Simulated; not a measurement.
# Ti2As2, r2SCAN: a self-consistent calculation at fixed positions

Program: an electronic-structure code (development build), plane waves with its own PAW datasets. The cell is a known structure type with other elements put in, at an estimated volume. It was generated, and needn't be a real material.

## Input

Lengths are in Å, energies in eV and positions fractional. Keys for the starting density, mixing and convergence are left out.

```yaml
crystal:
  lattice:
    - [5.16896068, 2.58448034, 2.58448034]
    - [2.58448034, 5.16896068, 2.58448034]
    - [2.58448034, 2.58448034, 5.16896068]
  atoms:
    - { symbol: Ti, position: [0.0, 0.0, 0.0], spin: 1.0 }
    - { symbol: Ti, position: [0.5, 0.5, 0.5], spin: -1.0 }
    - { symbol: As, position: [0.25, 0.25, 0.25] }
    - { symbol: As, position: [0.75, 0.75, 0.75] }
kpoints:
  mp_grid: { grid: [6, 6, 6], shift: [0.0, 0.0, 0.0] }
magnetization:
  spin_polarized: true
scf:
  occupations: { method: fermi_dirac }
hamiltonian:
  pseudopotentials: { kind: paw }
  xc: r2scan
basis:
  ecutwfc: 500
```

## Result

- Free energy: -14741.8298 eV per cell, -3685.4574 eV per atom (its zero depends on the PAW datasets)
- Energy extrapolated to zero smearing: -14741.7881 eV per cell
- Valence electrons: 54
- k-points at the start of the run: 32
- Spin: collinear
- Total spin moment of the cell: about 0.0 μB

Electrons near each atom are the smooth valence density's integral over a sphere (radii in Å: Ti 1.40, As 1.40). The spheres may overlap, only waves up to 11 Å⁻¹ are summed, and the values aren't ionic charges. The spin moments are the program's own, from other spheres that don't overlap.

| Atom | Electrons | Spin moment, μB |
|---|---|---|
| Ti 1 | 10.95 | 0.28 |
| Ti 2 | 10.95 | -0.28 |
| As 3 | 14.44 | 0.00 |
| As 4 | 14.44 | 0.00 |

Long-wave Fourier components of the smooth valence density, as the integral over the cell of the density times exp(-iG·r), in electrons:

| h k l | d, Å | Re | Im |
|---|---|---|---|
| 0 1 1 | 2.984 | -5.72 | 0.00 |
| 1 0 1 | 2.984 | -5.72 | 0.00 |
| 1 1 0 | 2.984 | -5.72 | 0.00 |
| 2 2 2 | 2.984 | -5.72 | 0.00 |
| 1 1 2 | 2.584 | 30.8 | 0.00 |
| 1 2 1 | 2.584 | 30.8 | 0.00 |
| 2 1 1 | 2.584 | 30.8 | 0.00 |
| 2 3 3 | 1.827 | 21.4 | 0.00 |
| 3 2 3 | 1.827 | 21.4 | 0.00 |
| 3 3 2 | 1.827 | 21.4 | 0.00 |
| 0 1 -1 | 1.827 | 21.4 | 0.00 |
| 1 0 -1 | 1.827 | 21.4 | 0.00 |
| 1 -1 0 | 1.827 | 21.4 | 0.00 |
| 1 2 3 | 1.558 | -4.05 | 0.00 |

This state isn't known to be the ground state.
